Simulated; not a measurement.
# O8Au2Al4, r2SCAN: a self-consistent calculation at fixed positions

Program: an electronic-structure code (development build), plane waves with its own PAW datasets. The cell is a known structure type with other elements put in, at an estimated volume. It was generated, and needn't be a real material.

## Input

Lengths are in Å, energies in eV and positions fractional. Keys for the starting density, mixing and convergence are left out.

```yaml
crystal:
  lattice:
    - [0.0, 4.141639, 4.141639]
    - [4.141639, 0.0, 4.141639]
    - [4.141639, 4.141639, 0.0]
  atoms:
    - { symbol: O, position: [0.375, 0.375, 0.375] }
    - { symbol: O, position: [0.375, 0.875, 0.875] }
    - { symbol: O, position: [0.375, 0.375, 0.875] }
    - { symbol: O, position: [0.875, 0.375, 0.875] }
    - { symbol: O, position: [0.875, 0.375, 0.375] }
    - { symbol: O, position: [0.875, 0.875, 0.875] }
    - { symbol: O, position: [0.375, 0.875, 0.375] }
    - { symbol: O, position: [0.875, 0.875, 0.375] }
    - { symbol: Au, position: [0.0, 0.0, 0.0] }
    - { symbol: Au, position: [0.25, 0.25, 0.25] }
    - { symbol: Al, position: [0.625, 0.625, 0.625] }
    - { symbol: Al, position: [0.125, 0.625, 0.625] }
    - { symbol: Al, position: [0.625, 0.625, 0.125] }
    - { symbol: Al, position: [0.625, 0.125, 0.625] }
kpoints:
  mp_grid: { grid: [4, 4, 4], shift: [0.0, 0.0, 0.0] }
magnetization:
  spin_polarized: false
scf:
  occupations: { method: fermi_dirac }
  lower_state_search: "off"
hamiltonian:
  pseudopotentials: { kind: paw }
  xc: r2scan
basis:
  ecutwfc: 500
```

## Result

- Free energy: -33029.1126 eV per cell, -2359.2223 eV per atom (its zero depends on the PAW datasets)
- Energy extrapolated to zero smearing: -33029.0476 eV per cell
- Valence electrons: 98
- k-points at the start of the run: 8
- Spin: not polarised

Electrons near each atom are the smooth valence density's integral over a sphere (radii in Å: O 0.95, Au 1.40, Al 1.40). The spheres may overlap, only waves up to 11 Å⁻¹ are summed, and the values aren't ionic charges.

| Atom | Electrons |
|---|---|
| O 1 | 5.91 |
| O 2 | 5.91 |
| O 3 | 5.91 |
| O 4 | 5.91 |
| O 5 | 5.91 |
| O 6 | 5.91 |
| O 7 | 5.91 |
| O 8 | 5.91 |
| Au 9 | 19.73 |
| Au 10 | 19.73 |
| Al 11 | 2.63 |
| Al 12 | 2.63 |
| Al 13 | 2.63 |
| Al 14 | 2.63 |

Long-wave Fourier components of the smooth valence density, as its integral over the cell times exp(-iG·r), in electrons:

| h k l | d, Å | Re | Im |
|---|---|---|---|
| 0 0 1 | 4.782 | 13.3 | -13.3 |
| 0 1 0 | 4.782 | 13.3 | -13.3 |
| 1 0 0 | 4.782 | 13.3 | -13.3 |
| 1 1 1 | 4.782 | 13.3 | 13.3 |
| 0 1 -1 | 2.929 | 22.8 | 0.00 |
| 1 0 -1 | 2.929 | 22.8 | 0.00 |
| 1 1 2 | 2.929 | 22.8 | 0.00 |
| 1 2 1 | 2.929 | 22.8 | 0.00 |
| 1 -1 0 | 2.929 | 22.8 | 0.00 |
| 2 1 1 | 2.929 | 22.8 | 0.00 |
| 0 1 2 | 2.498 | 9.79 | 9.79 |
| 0 2 1 | 2.498 | 9.79 | 9.79 |
| 1 0 2 | 2.498 | 9.79 | 9.79 |
| 1 1 -1 | 2.498 | 9.79 | -9.79 |

This state isn't known to be the ground state.
